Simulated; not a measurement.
# Cd2I4, r2SCAN: a self-consistent calculation at fixed positions

Program: an electronic-structure code (development build), plane waves with its own PAW datasets. The cell is a slab in vacuum. It was generated, and needn't be a real material.

## Input

Lengths are in Å, energies in eV and positions fractional. Keys for the starting density, mixing and convergence are left out.

```yaml
crystal:
  lattice:
    - [13.601017, 0.0, 0.0]
    - [0.106651, -4.229412, 0.0]
    - [0.0, 0.0, 12.618804]
  atoms:
    - { symbol: Cd, position: [0.008187, 0.223378, 0.251602] }
    - { symbol: Cd, position: [0.538495, 0.25182, 0.044089] }
    - { symbol: I, position: [0.395161, 0.332748, 0.239694] }
    - { symbol: I, position: [0.871575, 0.267103, 0.060782] }
    - { symbol: I, position: [0.647287, 0.762946, 0.130322] }
    - { symbol: I, position: [0.127337, 0.691977, 0.147514] }
kpoints:
  mp_grid: { grid: [2, 4, 1], shift: [0.0, 0.0, 0.0] }
magnetization:
  spin_polarized: false
scf:
  occupations: { method: fermi_dirac }
  lower_state_search: "off"
hamiltonian:
  pseudopotentials: { kind: paw }
  xc: r2scan
basis:
  ecutwfc: 500
```

## Result

- Free energy: -46648.1002 eV per cell, -7774.6834 eV per atom (its zero depends on the PAW datasets)
- Energy extrapolated to zero smearing: -46648.0241 eV per cell
- Valence electrons: 108
- k-points at the start of the run: 6
- Spin: not polarised

Electrons near each atom are the smooth valence density's integral over a sphere (radii in Å: Cd 1.40, I 1.40). The spheres may overlap, only waves up to 11 Å⁻¹ are summed, and the values aren't ionic charges.

| Atom | Electrons |
|---|---|
| Cd 1 | 18.47 |
| Cd 2 | 18.53 |
| I 3 | 14.99 |
| I 4 | 15.02 |
| I 5 | 15.07 |
| I 6 | 15.04 |

Long-wave Fourier components of the smooth valence density, as its integral over the cell times exp(-iG·r), in electrons:

| h k l | d, Å | Re | Im |
|---|---|---|---|
| 1 0 0 | 13.597 | 0.50 | 6.77 |
| 0 0 1 | 12.619 | 56.0 | -72.5 |
| 1 0 1 | 9.249 | -13.1 | 9.33 |
| 1 0 -1 | 9.249 | -2.82 | 23.4 |
| 2 0 0 | 6.798 | 32.5 | -9.99 |
| 0 0 2 | 6.309 | -11.9 | -50.8 |
| 2 0 1 | 5.985 | 5.17 | -33.7 |
| 2 0 -1 | 5.985 | 17.8 | 10.4 |
| 1 0 2 | 5.723 | -5.51 | 25.9 |
| 1 0 -2 | 5.723 | -25.3 | 20.3 |
| 2 0 2 | 4.625 | -26.0 | -6.96 |
| 2 0 -2 | 4.625 | 11.1 | 0.07 |
| 3 0 0 | 4.532 | 1.78 | 0.75 |
| 3 0 1 | 4.266 | -29.3 | 0.29 |

This state isn't known to be the ground state.
